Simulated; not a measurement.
# ScRh, HSE06: a self-consistent calculation at fixed positions

Program: an electronic-structure code (development build), plane waves with its own PAW datasets. The cell matches entry 2310892 of the Crystallography Open Database, at 1.037 times its volume per atom.

## Input

Lengths are in Å, energies in eV and positions fractional. Keys for the starting density, mixing and convergence are left out.

```yaml
crystal:
  lattice:
    - [3.2429, 0.0, 0.0]
    - [0.0, 3.2429, 0.0]
    - [0.0, 0.0, 3.2429]
  atoms:
    - { symbol: Sc, position: [0.5, 0.5, 0.5] }
    - { symbol: Rh, position: [0.0, 0.0, 0.0] }
kpoints:
  mp_grid: { grid: [4, 4, 4], shift: [0, 0, 0] }
magnetization:
  spin_polarized: false
scf:
  occupations: { method: gaussian, width: 0.0134 }
hamiltonian:
  pseudopotentials: { kind: paw }
  xc: hse06
basis:
  ecutwfc: 420
```

## Result

The hybrid ran on the mesh above. Its free energy and density were then corrected to a 6×6×6 mesh, by adding the change that a PBE run showed between the two meshes.

- Free energy: -8542.9907 eV per cell, -4271.4954 eV per atom (its zero depends on the PAW datasets)
- Valence electrons: 28
- k-points at the start of the run: 10
- Spin: not polarised

Electrons near each atom are the smooth valence density's integral over a sphere (radii in Å: Sc 1.40, Rh 1.40). The spheres may overlap, only waves up to 11 Å⁻¹ are summed, and the values aren't ionic charges.

| Atom | Electrons |
|---|---|
| Sc 1 | 9.62 |
| Rh 2 | 16.31 |

Long-wave Fourier components of the smooth valence density, as its integral over the cell times exp(-iG·r), in electrons:

| h k l | d, Å | Re | Im |
|---|---|---|---|
| 0 0 1 | 3.243 | 4.76 | 0.00 |
| 0 1 0 | 3.243 | 4.76 | 0.00 |
| 1 0 0 | 3.243 | 4.76 | 0.00 |
| 0 1 1 | 2.293 | 12.8 | 0.00 |
| 0 1 -1 | 2.293 | 12.8 | 0.00 |
| 1 0 1 | 2.293 | 12.8 | 0.00 |
| 1 0 -1 | 2.293 | 12.8 | 0.00 |
| 1 1 0 | 2.293 | 12.8 | 0.00 |
| 1 -1 0 | 2.293 | 12.8 | 0.00 |
| 1 1 1 | 1.872 | 2.23 | 0.00 |
| 1 1 -1 | 1.872 | 2.23 | 0.00 |
| 1 -1 1 | 1.872 | 2.23 | 0.00 |
| 1 -1 -1 | 1.872 | 2.23 | 0.00 |
| 0 0 2 | 1.621 | 7.32 | 0.00 |

This state isn't known to be the ground state.
